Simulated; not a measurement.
# Co2B2Y, a composed functional: a self-consistent calculation at fixed positions

Program: an electronic-structure code (development build), plane waves with its own PAW datasets. The cell is strained, with displaced atoms. It was generated, and needn't be a real material.

## Input

Lengths are in Å, energies in eV and positions fractional. Keys for the starting density, mixing and convergence are left out.

```yaml
crystal:
  lattice:
    - [0.018574, 3.680184, 0.031035]
    - [3.671926, 0.018574, -0.008505]
    - [1.856385, 1.808745, -4.818247]
  atoms:
    - { symbol: Co, position: [0.801066, 0.246879, 0.500404] }
    - { symbol: Co, position: [0.274536, 0.821296, 0.468728] }
    - { symbol: B, position: [0.333758, 0.372578, 0.223787] }
    - { symbol: B, position: [0.680118, 0.620399, 0.781132] }
    - { symbol: "Y", position: [0.948696, 0.032865, 0.010693] }
kpoints:
  mp_grid: { grid: [3, 3, 2], shift: [0, 0, 0] }
magnetization:
  spin_polarized: false
scf:
  occupations: { method: gaussian, width: 0.2681 }
hamiltonian:
  pseudopotentials: { kind: paw }
  xc: { preset: r2scan0, exx: 0.299 }
basis:
  ecutwfc: 500
```

## Result

The hybrid ran on the mesh above. Its free energy and density were then corrected to a 5×5×4 mesh, by adding the change that an r2SCAN run showed between the two meshes.

- Free energy: -14426.2035 eV per cell, -2885.2407 eV per atom (its zero depends on the PAW datasets)
- Valence electrons: 51
- k-points at the start of the run: 10
- Spin: not polarised

Electrons near each atom are the smooth valence density's integral over a sphere (radii in Å: Co 1.39, B 1.15, Y 1.40). The spheres may overlap, only waves up to 11 Å⁻¹ are summed, and the values aren't ionic charges.

| Atom | Electrons |
|---|---|
| Co 1 | 17.01 |
| Co 2 | 17.02 |
| B 3 | 2.79 |
| B 4 | 2.58 |
| Y 5 | 8.91 |

Long-wave Fourier components of the smooth valence density, as its integral over the cell times exp(-iG·r), in electrons:

| h k l | d, Å | Re | Im |
|---|---|---|---|
| 0 0 1 | 4.829 | -21.2 | -3.46 |
| 1 0 0 | 3.458 | 6.46 | 1.49 |
| 0 1 1 | 3.438 | -0.47 | -1.27 |
| 0 1 0 | 3.427 | 9.76 | -2.66 |
| 1 0 1 | 3.419 | -2.19 | 2.44 |
| 1 1 1 | 2.612 | -15.8 | 8.32 |
| 1 -1 0 | 2.586 | -16.5 | 2.53 |
| 1 0 -1 | 2.443 | 5.43 | 1.38 |
| 0 1 2 | 2.426 | 5.20 | -1.32 |
| 0 1 -1 | 2.415 | -2.15 | 1.77 |
| 0 0 2 | 2.414 | 23.5 | 3.78 |
| 1 0 2 | 2.403 | 10.2 | 0.48 |
| 1 1 0 | 2.306 | 22.2 | -8.88 |
| 1 -1 -1 | 2.294 | 23.5 | -0.51 |

This state isn't known to be the ground state.
